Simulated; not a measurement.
# Be4Au2P4O2, a composed functional: a self-consistent calculation at fixed positions

Program: an electronic-structure code (development build), plane waves with its own PAW datasets. The cell is a known structure type with other elements put in, at an estimated volume. It was generated, and needn't be a real material.

## Input

Lengths are in Å, energies in eV and positions fractional. Keys for the starting density, mixing and convergence are left out.

```yaml
crystal:
  lattice:
    - [0.0, 3.618243, 0.0]
    - [6.43422, -1.809121, 0.0]
    - [-0.872137, 1.809121, -6.425567]
  atoms:
    - { symbol: Be, position: [0.13209, 0.95247, 0.68829] }
    - { symbol: Be, position: [0.86791, 0.04753, 0.31171] }
    - { symbol: Be, position: [0.17322, 0.61468, 0.26824] }
    - { symbol: Be, position: [0.82678, 0.38532, 0.73176] }
    - { symbol: Au, position: [0.4117, 0.69816, 0.87476] }
    - { symbol: Au, position: [0.5883, 0.30184, 0.12524] }
    - { symbol: P, position: [0.1487, 0.2689, 0.9715] }
    - { symbol: P, position: [0.8513, 0.7311, 0.0285] }
    - { symbol: P, position: [0.5495, 0.646, 0.547] }
    - { symbol: P, position: [0.4505, 0.354, 0.453] }
    - { symbol: O, position: [0.277, 0.9241, 0.3701] }
    - { symbol: O, position: [0.723, 0.0759, 0.6299] }
kpoints:
  mp_grid: { grid: [5, 3, 3], shift: [0.5, 0.5, 0.0] }
magnetization:
  spin_polarized: false
scf:
  occupations: { method: gaussian, width: 0.0251 }
  lower_state_search: "off"
hamiltonian:
  pseudopotentials: { kind: paw }
  xc: { exchange: r2scan, correlation: pbe }
basis:
  ecutwfc: 500
```

## Result

- Free energy: -30858.7084 eV per cell, -2571.5590 eV per atom (its zero depends on the PAW datasets)
- Energy extrapolated to zero smearing: -30858.7075 eV per cell
- Valence electrons: 78
- k-points at the start of the run: 23
- Spin: not polarised

Electrons near each atom are the smooth valence density's integral over a sphere (radii in Å: Be 1.31, Au 1.40, P 1.39, O 0.95). The spheres may overlap, only waves up to 11 Å⁻¹ are summed, and the values aren't ionic charges.

| Atom | Electrons |
|---|---|
| Be 1 | 1.56 |
| Be 2 | 1.56 |
| Be 3 | 1.60 |
| Be 4 | 1.60 |
| Au 5 | 18.88 |
| Au 6 | 18.88 |
| P 7 | 5.83 |
| P 8 | 5.83 |
| P 9 | 5.56 |
| P 10 | 5.56 |
| O 11 | 5.61 |
| O 12 | 5.61 |

Long-wave Fourier components of the smooth valence density, as its integral over the cell times exp(-iG·r), in electrons:

| h k l | d, Å | Re | Im |
|---|---|---|---|
| 0 0 1 | 6.426 | 14.9 | 0.00 |
| 0 1 0 | 6.376 | -5.79 | 0.00 |
| 0 1 -1 | 4.865 | 5.48 | 0.00 |
| 0 1 1 | 4.249 | -26.4 | 0.00 |
| 1 0 0 | 3.391 | -23.8 | 0.00 |
| 1 -1 1 | 3.391 | -23.8 | 0.00 |
| 1 -1 0 | 3.329 | -5.29 | 0.00 |
| 1 0 1 | 3.329 | -5.29 | 0.00 |
| 0 0 2 | 3.213 | 4.98 | 0.00 |
| 0 2 0 | 3.188 | -18.0 | 0.00 |
| 0 1 -2 | 3.038 | 20.9 | 0.00 |
| 0 2 -1 | 3.022 | -34.7 | 0.00 |
| 1 0 -1 | 2.751 | -9.65 | 0.00 |
| 1 -1 2 | 2.751 | -9.66 | 0.00 |

This state isn't known to be the ground state.
